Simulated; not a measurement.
# LuS, r2SCAN: a self-consistent calculation at fixed positions

Program: an electronic-structure code (development build), plane waves with its own PAW datasets. The cell is a known structure type with other elements put in, then strained and with its atoms displaced. It was generated, and needn't be a real material.

## Input

Lengths are in Å, energies in eV and positions fractional. Keys for the starting density, mixing and convergence are left out.

```yaml
crystal:
  lattice:
    - [-0.003063, 2.772544, 2.774147]
    - [2.777223, -0.001419, 2.772503]
    - [2.773449, 2.767126, 0.002355]
  atoms:
    - { symbol: Lu, position: [0.970032, 0.014102, 0.99227] }
    - { symbol: S, position: [0.460462, 0.532755, 0.487483] }
kpoints:
  mp_grid: { grid: [6, 6, 6], shift: [0.0, 0.0, 0.5] }
magnetization:
  spin_polarized: false
scf:
  occupations: { method: fermi_dirac, width: 0.0104 }
  lower_state_search: "off"
hamiltonian:
  pseudopotentials: { kind: paw }
  xc: r2scan
basis:
  ecutwfc: 500
```

## Result

- Free energy: -15653.5384 eV per cell, -7826.7692 eV per atom (its zero depends on the PAW datasets)
- Energy extrapolated to zero smearing: -15653.5381 eV per cell
- Valence electrons: 31
- k-points at the start of the run: 108
- Spin: not polarised

Electrons near each atom are the smooth valence density's integral over a sphere (radii in Å: Lu 1.40, S 1.32). The spheres may overlap, only waves up to 11 Å⁻¹ are summed, and the values aren't ionic charges.

| Atom | Electrons |
|---|---|
| Lu 1 | 22.86 |
| S 2 | 5.50 |

Long-wave Fourier components of the smooth valence density, as the integral over the cell of the density times exp(-iG·r), in electrons:

| h k l | d, Å | Re | Im |
|---|---|---|---|
| 1 0 0 | 3.206 | 14.6 | 2.60 |
| 0 1 0 | 3.204 | 14.8 | -0.96 |
| 1 1 1 | 3.201 | 14.7 | 2.28 |
| 0 0 1 | 3.198 | 14.8 | 0.63 |
| 0 1 1 | 2.777 | 18.6 | -0.94 |
| 1 1 0 | 2.772 | 18.6 | 1.73 |
| 1 0 1 | 2.771 | 18.0 | 4.56 |
| 1 -1 0 | 1.964 | 12.5 | 3.70 |
| 1 2 1 | 1.962 | 13.0 | 0.67 |
| 1 0 -1 | 1.962 | 12.9 | 1.84 |
| 2 1 1 | 1.961 | 12.3 | 4.33 |
| 1 1 2 | 1.959 | 12.7 | 2.55 |
| 0 1 -1 | 1.958 | 12.9 | -1.89 |
| 1 -1 -1 | 1.675 | 9.76 | 2.25 |

This state isn't known to be the ground state.
